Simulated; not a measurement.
# Eu2Os3B5, PBE: a self-consistent calculation at fixed positions

Program: an electronic-structure code (development build), plane waves with its own PAW datasets. The cell is strained, with displaced atoms. It was generated, and needn't be a real material.

## Input

Lengths are in Å, energies in eV and positions fractional. Keys for the starting density, mixing and convergence are left out.

```yaml
crystal:
  lattice:
    - [0.014696, 4.034029, 0.006142]
    - [0.631422, -2.006665, 5.233111]
    - [6.54417, -1.99308, -0.003623]
  atoms:
    - { symbol: Eu, position: [0.0371, 0.451773, 0.227888] }
    - { symbol: Eu, position: [0.394818, 0.555917, 0.759994] }
    - { symbol: Os, position: [0.822796, 0.849606, 0.400013] }
    - { symbol: Os, position: [0.575975, 0.138321, 0.583562] }
    - { symbol: B, position: [0.458676, 0.042224, 0.874144] }
    - { symbol: B, position: [0.515214, 0.931905, 0.111534] }
    - { symbol: Os, position: [0.986708, 0.993781, 0.987082] }
    - { symbol: B, position: [0.750023, 0.479414, 0.48817] }
    - { symbol: B, position: [0.36154, 0.967402, 0.316509] }
    - { symbol: B, position: [0.040224, 0.019905, 0.68907] }
kpoints:
  mp_grid: { grid: [5, 4, 3], shift: [0.0, 0.5, 0.0] }
magnetization:
  spin_polarized: true
scf:
  occupations: { method: gaussian, width: 0.1144 }
hamiltonian:
  pseudopotentials: { kind: paw }
  xc: pbe
basis:
  ecutwfc: 420
```

## Result

- Free energy: -52469.1555 eV per cell, -5246.9155 eV per atom (its zero depends on the PAW datasets)
- Energy extrapolated to zero smearing: -52469.1316 eV per cell
- Valence electrons: 97
- k-points at the start of the run: 30
- Spin: collinear
- Total spin moment of the cell: about 13.4 μB

Electrons near each atom are the smooth valence density's integral over a sphere (radii in Å: Eu 1.40, Os 1.40, B 1.15). The spheres may overlap, only waves up to 11 Å⁻¹ are summed, and the values aren't ionic charges. The spin moments are the program's own, from other spheres that don't overlap.

| Atom | Electrons | Spin moment, μB |
|---|---|---|
| Eu 1 | 14.90 | 6.42 |
| Eu 2 | 14.87 | 6.52 |
| Os 3 | 15.41 | -0.03 |
| Os 4 | 15.58 | -0.02 |
| B 5 | 3.58 | 0.00 |
| B 6 | 3.57 | 0.00 |
| Os 7 | 15.31 | -0.06 |
| B 8 | 3.55 | 0.00 |
| B 9 | 3.33 | 0.00 |
| B 10 | 3.34 | 0.00 |

Long-wave Fourier components of the smooth valence density, as its integral over the cell times exp(-iG·r), in electrons:

| h k l | d, Å | Re | Im |
|---|---|---|---|
| 0 0 1 | 6.503 | -7.46 | 0.04 |
| 0 1 0 | 5.236 | 10.0 | 2.00 |
| 0 1 1 | 4.343 | 4.58 | 2.04 |
| 0 1 -1 | 3.857 | -2.95 | -0.45 |
| 1 0 0 | 3.669 | 5.10 | 5.81 |
| 1 -1 -1 | 3.649 | 8.18 | -1.71 |
| 1 -1 0 | 3.577 | 4.77 | 10.3 |
| 1 0 -1 | 3.572 | 6.16 | 10.4 |
| 0 0 2 | 3.252 | -3.01 | 1.25 |
| 0 1 2 | 2.925 | 14.5 | 1.28 |
| 1 0 1 | 2.917 | 17.2 | -31.0 |
| 1 -1 -2 | 2.894 | 11.5 | -31.7 |
| 1 -1 1 | 2.790 | 5.66 | 11.3 |
| 1 0 -2 | 2.776 | 6.80 | 8.04 |

This state isn't known to be the ground state.
